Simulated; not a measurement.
# GaRh, r2SCAN with spin-orbit coupling: a self-consistent calculation at fixed positions

Program: an electronic-structure code (development build), plane waves with its own PAW datasets. The cell is a known structure type with other elements put in, at an estimated volume. It was generated, and needn't be a real material.

## Input

Lengths are in Å, energies in eV and positions fractional. Keys for the starting density, mixing and convergence are left out.

```yaml
crystal:
  lattice:
    - [2.973825, 0.0, 0.0]
    - [0.0, 2.973825, 0.0]
    - [0.0, 0.0, 2.973825]
  atoms:
    - { symbol: Ga, position: [0.0, 0.0, 0.0] }
    - { symbol: Rh, position: [0.5, 0.5, 0.5] }
kpoints:
  mp_grid: { grid: [6, 6, 6], shift: [0.0, 0.0, 0.0] }
magnetization:
  noncollinear: true
  spin_orbit: true
scf:
  occupations: { method: fermi_dirac, width: 0.0338 }
hamiltonian:
  pseudopotentials: { kind: paw_fr }
  xc: r2scan
basis:
  ecutwfc: 500
```

## Result

- Free energy: -10197.6447 eV per cell, -5098.8223 eV per atom (its zero depends on the PAW datasets)
- Energy extrapolated to zero smearing: -10197.6436 eV per cell
- Valence electrons: 30
- k-points at the start of the run: 20
- Spin: spinor wavefunctions, with every site's spin moment under 0.01 μB

Electrons near each atom are the smooth valence density's integral over a sphere (radii in Å: Ga 1.40, Rh 1.40). The spheres may overlap, only waves up to 11 Å⁻¹ are summed, and the values aren't ionic charges.

| Atom | Electrons |
|---|---|
| Ga 1 | 12.56 |
| Rh 2 | 16.65 |

Long-wave Fourier components of the smooth valence density, as its integral over the cell times exp(-iG·r), in electrons:

| h k l | d, Å | Re | Im |
|---|---|---|---|
| 0 0 1 | 2.974 | -1.64 | 0.00 |
| 0 1 0 | 2.974 | -1.64 | 0.00 |
| 1 0 0 | 2.974 | -1.64 | 0.00 |
| 0 1 1 | 2.103 | 14.4 | 0.00 |
| 0 1 -1 | 2.103 | 14.4 | 0.00 |
| 1 0 1 | 2.103 | 14.4 | 0.00 |
| 1 0 -1 | 2.103 | 14.4 | 0.00 |
| 1 1 0 | 2.103 | 14.4 | 0.00 |
| 1 -1 0 | 2.103 | 14.4 | 0.00 |
| 1 1 1 | 1.717 | 1.01 | 0.00 |
| 1 1 -1 | 1.717 | 1.01 | 0.00 |
| 1 -1 1 | 1.717 | 1.01 | 0.00 |
| 1 -1 -1 | 1.717 | 1.01 | 0.00 |
| 0 0 2 | 1.487 | 9.02 | 0.00 |

This state isn't known to be the ground state.
